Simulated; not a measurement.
# Bi2Ag2K4, a composed functional: a self-consistent calculation at fixed positions

Program: an electronic-structure code (development build), plane waves with its own PAW datasets. The cell matches entry 7209319 of the Crystallography Open Database, at 0.976 times its volume per atom.

## Input

Lengths are in Å, energies in eV and positions fractional. Keys for the starting density, mixing and convergence are left out.

```yaml
crystal:
  lattice:
    - [5.237494, 4.156269, 0.0]
    - [5.237494, -4.156269, 0.0]
    - [0.0, 0.0, -6.279041]
  atoms:
    - { symbol: Bi, position: [0.2302, 0.7698, 0.75] }
    - { symbol: Bi, position: [0.7698, 0.2302, 0.25] }
    - { symbol: Ag, position: [0.496, 0.496, 0.0] }
    - { symbol: Ag, position: [0.504, 0.504, 0.5] }
    - { symbol: K, position: [0.678, 0.976, 0.737] }
    - { symbol: K, position: [0.322, 0.024, 0.237] }
    - { symbol: K, position: [0.976, 0.678, 0.263] }
    - { symbol: K, position: [0.024, 0.322, 0.763] }
kpoints:
  mp_grid: { grid: [3, 3, 3], shift: [0.5, 0.5, 0.5] }
magnetization:
  spin_polarized: false
scf:
  occupations: { method: fermi_dirac, width: 0.103 }
  lower_state_search: "off"
hamiltonian:
  pseudopotentials: { kind: paw }
  xc: { exchange: r2scan, correlation: pbe }
basis:
  ecutwfc: 500
```

## Result

- Free energy: -46198.9198 eV per cell, -5774.8650 eV per atom (its zero depends on the PAW datasets)
- Energy extrapolated to zero smearing: -46198.9198 eV per cell
- Valence electrons: 104
- k-points at the start of the run: 8
- Spin: not polarised

Electrons near each atom are the smooth valence density's integral over a sphere (radii in Å: Bi 1.40, Ag 1.40, K 1.40). The spheres may overlap, only waves up to 11 Å⁻¹ are summed, and the values aren't ionic charges.

| Atom | Electrons |
|---|---|
| Bi 1 | 12.99 |
| Bi 2 | 12.99 |
| Ag 3 | 18.05 |
| Ag 4 | 18.05 |
| K 5 | 7.84 |
| K 6 | 7.84 |
| K 7 | 7.84 |
| K 8 | 7.84 |

Long-wave Fourier components of the smooth valence density, as its integral over the cell times exp(-iG·r), in electrons:

| h k l | d, Å | Re | Im |
|---|---|---|---|
| 0 1 0 | 6.511 | -22.9 | 0.00 |
| 1 0 0 | 6.511 | -22.9 | 0.00 |
| 1 1 0 | 5.237 | 41.0 | 0.00 |
| 0 1 1 | 4.520 | -12.4 | -1.92 |
| 0 1 -1 | 4.520 | 12.4 | -1.92 |
| 1 0 1 | 4.520 | 12.4 | -1.92 |
| 1 0 -1 | 4.520 | -12.4 | -1.92 |
| 1 -1 0 | 4.156 | 2.09 | 0.00 |
| 1 1 1 | 4.022 | 0.00 | -0.17 |
| 1 1 -1 | 4.022 | 0.00 | -0.17 |
| 1 -1 1 | 3.466 | -16.9 | 0.00 |
| 1 -1 -1 | 3.466 | 16.9 | 0.00 |
| 0 2 0 | 3.256 | 13.7 | 0.00 |
| 2 0 0 | 3.256 | 13.7 | 0.00 |

This state isn't known to be the ground state.
